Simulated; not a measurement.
# Fe2Cl2B2, HSE06: a self-consistent calculation at fixed positions

Program: an electronic-structure code (development build), plane waves with its own PAW datasets. The cell is a known structure type with other elements put in, then strained and with its atoms displaced. It was generated, and needn't be a real material.

## Input

Lengths are in Å, energies in eV and positions fractional. Keys for the starting density, mixing and convergence are left out.

```yaml
crystal:
  lattice:
    - [3.746585, -0.004302, 0.003926]
    - [-0.008776, 7.642585, -0.006054]
    - [0.003455, -0.002612, 3.293998]
  atoms:
    - { symbol: Fe, position: [0.020204, 0.116048, 0.474694], spin: 4.0 }
    - { symbol: Fe, position: [0.515609, 0.879326, 0.060106], spin: 4.0 }
    - { symbol: Cl, position: [0.995477, 0.348324, 0.993824], spin: 0.0 }
    - { symbol: Cl, position: [0.579703, 0.687315, 0.564601], spin: 0.0 }
    - { symbol: B, position: [0.091092, 0.915408, 0.99215], spin: 0.0 }
    - { symbol: B, position: [0.500796, 0.082425, 0.557331], spin: 0.0 }
kpoints:
  mp_grid: { grid: [5, 3, 6], shift: [0, 0, 0] }
magnetization:
  spin_polarized: true
scf:
  occupations: { method: methfessel_paxton, width: 0.0971 }
hamiltonian:
  pseudopotentials: { kind: paw }
  xc: hse06
basis:
  ecutwfc: 420
```

## Result

- Free energy: -11427.1681 eV per cell, -1904.5280 eV per atom (its zero depends on the PAW datasets)
- Energy extrapolated to zero smearing: -11427.1681 eV per cell
- Valence electrons: 52
- k-points at the start of the run: 46
- Spin: collinear
- Total spin moment of the cell: about 4.7 μB

Electrons near each atom are the smooth valence density's integral over a sphere (radii in Å: Fe 1.40, Cl 1.28, B 1.15). The spheres may overlap, only waves up to 11 Å⁻¹ are summed, and the values aren't ionic charges. The spin moments are the program's own, from other spheres that don't overlap.

| Atom | Electrons | Spin moment, μB |
|---|---|---|
| Fe 1 | 15.99 | 2.71 |
| Fe 2 | 16.48 | 2.10 |
| Cl 3 | 6.21 | 0.08 |
| Cl 4 | 6.33 | 0.04 |
| B 5 | 3.28 | -0.19 |
| B 6 | 2.87 | -0.25 |

Long-wave Fourier components of the smooth valence density, as its integral over the cell times exp(-iG·r), in electrons:

| h k l | d, Å | Re | Im |
|---|---|---|---|
| 0 1 0 | 7.643 | 20.5 | 1.02 |
| 0 2 0 | 3.821 | -0.67 | 1.28 |
| 1 0 0 | 3.747 | 0.15 | 0.85 |
| 1 -1 0 | 3.367 | 1.98 | 19.4 |
| 1 1 0 | 3.361 | -4.05 | -23.0 |
| 0 0 1 | 3.294 | -0.23 | -4.03 |
| 0 1 -1 | 3.027 | -2.14 | 14.8 |
| 0 1 1 | 3.023 | -0.68 | 5.52 |
| 1 -2 0 | 2.678 | 2.23 | 13.3 |
| 1 2 0 | 2.672 | 0.43 | -16.2 |
| 0 3 0 | 2.547 | -7.40 | -2.31 |
| 0 2 -1 | 2.497 | -2.84 | 26.0 |
| 0 2 1 | 2.493 | 3.23 | 24.0 |
| 1 0 1 | 2.476 | -13.3 | 1.64 |

This state isn't known to be the ground state.
